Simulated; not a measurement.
# Ga2Na2P4K4, a composed functional: a self-consistent calculation at fixed positions

Program: an electronic-structure code (development build), plane waves with its own PAW datasets. The cell matches entry 8104512 of the Crystallography Open Database, at 1.006 times its volume per atom.

## Input

Lengths are in Å, energies in eV and positions fractional. Keys for the starting density, mixing and convergence are left out.

```yaml
crystal:
  lattice:
    - [0.0, 0.0, 6.413463]
    - [6.625876, 0.0, 0.0]
    - [3.312938, 7.259106, -3.206732]
  atoms:
    - { symbol: Ga, position: [0.75, 0.5, 0.0] }
    - { symbol: Ga, position: [0.25, 0.5, 0.0] }
    - { symbol: Na, position: [0.25, 0.0, 0.0] }
    - { symbol: Na, position: [0.75, 0.0, 0.0] }
    - { symbol: P, position: [0.59198, 0.60648, 0.18396] }
    - { symbol: P, position: [0.40802, 0.39352, 0.81604] }
    - { symbol: P, position: [0.90802, 0.79044, 0.81604] }
    - { symbol: P, position: [0.09198, 0.20956, 0.18396] }
    - { symbol: K, position: [0.82476, 0.41737, 0.64952] }
    - { symbol: K, position: [0.17524, 0.58263, 0.35048] }
    - { symbol: K, position: [0.67524, 0.06689, 0.35048] }
    - { symbol: K, position: [0.32476, 0.93311, 0.64952] }
kpoints:
  mp_grid: { grid: [3, 3, 3], shift: [0.0, 0.0, 0.0] }
magnetization:
  spin_polarized: false
scf:
  occupations: { method: fermi_dirac, width: 0.0183 }
  lower_state_search: "off"
hamiltonian:
  pseudopotentials: { kind: paw }
  xc: { exchange: pbe, correlation: vwn5 }
basis:
  ecutwfc: 420
```

## Result

- Free energy: -19957.4466 eV per cell, -1663.1206 eV per atom (its zero depends on the PAW datasets)
- Energy extrapolated to zero smearing: -19957.4466 eV per cell
- Valence electrons: 100
- k-points at the start of the run: 8
- Spin: not polarised

Electrons near each atom are the smooth valence density's integral over a sphere (radii in Å: Ga 1.40, Na 1.40, P 1.39, K 1.40). The spheres may overlap, only waves up to 11 Å⁻¹ are summed, and the values aren't ionic charges.

| Atom | Electrons |
|---|---|
| Ga 1 | 12.12 |
| Ga 2 | 12.12 |
| Na 3 | 8.35 |
| Na 4 | 8.35 |
| P 5 | 4.53 |
| P 6 | 4.53 |
| P 7 | 4.53 |
| P 8 | 4.53 |
| K 9 | 7.84 |
| K 10 | 7.84 |
| K 11 | 7.84 |
| K 12 | 7.84 |

Long-wave Fourier components of the smooth valence density, as its integral over the cell times exp(-iG·r), in electrons:

| h k l | d, Å | Re | Im |
|---|---|---|---|
| 0 0 1 | 7.259 | 29.3 | 0.00 |
| 0 1 0 | 6.028 | -10.8 | 0.00 |
| 0 1 1 | 6.028 | -10.8 | 0.00 |
| 0 1 2 | 3.908 | -6.12 | 0.00 |
| 0 1 -1 | 3.908 | -6.12 | 0.00 |
| 1 1 -1 | 3.890 | -9.41 | 0.00 |
| 1 -1 -2 | 3.890 | 9.41 | 0.00 |
| 1 1 1 | 3.890 | 9.41 | 0.00 |
| 1 -1 0 | 3.890 | -9.41 | 0.00 |
| 0 0 2 | 3.630 | 19.8 | 0.00 |
| 0 2 1 | 3.313 | 3.74 | 0.00 |
| 2 0 -1 | 3.207 | -2.07 | 0.00 |
| 0 2 0 | 3.014 | 41.0 | 0.00 |
| 0 2 2 | 3.014 | 41.0 | 0.00 |

This state isn't known to be the ground state.
